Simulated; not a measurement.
# Cu2C4Rb2, r2SCAN: a self-consistent calculation at fixed positions

Program: an electronic-structure code (development build), plane waves with its own PAW datasets. The cell is strained, with displaced atoms. It was generated, and needn't be a real material.

## Input

Lengths are in Å, energies in eV and positions fractional. Keys for the starting density, mixing and convergence are left out.

```yaml
crystal:
  lattice:
    - [4.997521, -0.013706, -0.016595]
    - [-0.013706, 5.048034, 0.027978]
    - [-0.027909, 0.047054, 8.45534]
  atoms:
    - { symbol: Cu, position: [0.496642, 0.490322, 0.987985] }
    - { symbol: Cu, position: [0.503559, 0.506774, 0.504979] }
    - { symbol: C, position: [0.122393, 0.484825, 0.494262] }
    - { symbol: C, position: [0.503654, 0.122765, 0.000838] }
    - { symbol: C, position: [0.888712, 0.495667, 0.503295] }
    - { symbol: C, position: [0.505304, 0.881203, 0.999032] }
    - { symbol: Rb, position: [0.016882, 0.996401, 0.250148] }
    - { symbol: Rb, position: [0.999279, 0.980783, 0.753428] }
kpoints:
  mp_grid: { grid: [4, 4, 2], shift: [0.5, 0.5, 0.5] }
magnetization:
  spin_polarized: false
scf:
  occupations: { method: fermi_dirac, width: 0.0427 }
  lower_state_search: "off"
hamiltonian:
  pseudopotentials: { kind: paw }
  xc: r2scan
basis:
  ecutwfc: 500
```

## Result

- Free energy: -20822.6570 eV per cell, -2602.8321 eV per atom (its zero depends on the PAW datasets)
- Energy extrapolated to zero smearing: -20822.6570 eV per cell
- Valence electrons: 72
- k-points at the start of the run: 16
- Spin: not polarised

Electrons near each atom are the smooth valence density's integral over a sphere (radii in Å: Cu 1.40, C 1.06, Rb 1.40). The spheres may overlap, only waves up to 11 Å⁻¹ are summed, and the values aren't ionic charges.

| Atom | Electrons |
|---|---|
| Cu 1 | 18.77 |
| Cu 2 | 18.76 |
| C 3 | 4.48 |
| C 4 | 4.38 |
| C 5 | 4.47 |
| C 6 | 4.31 |
| Rb 7 | 7.46 |
| Rb 8 | 7.42 |

Long-wave Fourier components of the smooth valence density, as its integral over the cell times exp(-iG·r), in electrons:

| h k l | d, Å | Re | Im |
|---|---|---|---|
| 0 0 1 | 8.455 | 0.11 | 1.89 |
| 0 1 0 | 5.048 | -23.1 | 0.13 |
| 1 0 0 | 4.997 | -23.0 | -0.62 |
| 0 1 1 | 4.355 | 10.7 | -3.10 |
| 1 0 -1 | 4.314 | -10.2 | 1.39 |
| 0 1 -1 | 4.313 | 11.7 | 0.38 |
| 1 0 1 | 4.290 | -11.7 | -2.12 |
| 0 0 2 | 4.227 | 33.5 | 1.80 |
| 1 -1 0 | 3.561 | 33.2 | -1.11 |
| 1 1 0 | 3.542 | 32.8 | 0.54 |
| 1 -1 -1 | 3.297 | -0.03 | -2.85 |
| 1 1 1 | 3.270 | -0.67 | 4.07 |
| 1 -1 1 | 3.267 | 0.10 | 0.41 |
| 1 1 -1 | 3.263 | 1.16 | 0.87 |

This state isn't known to be the ground state.
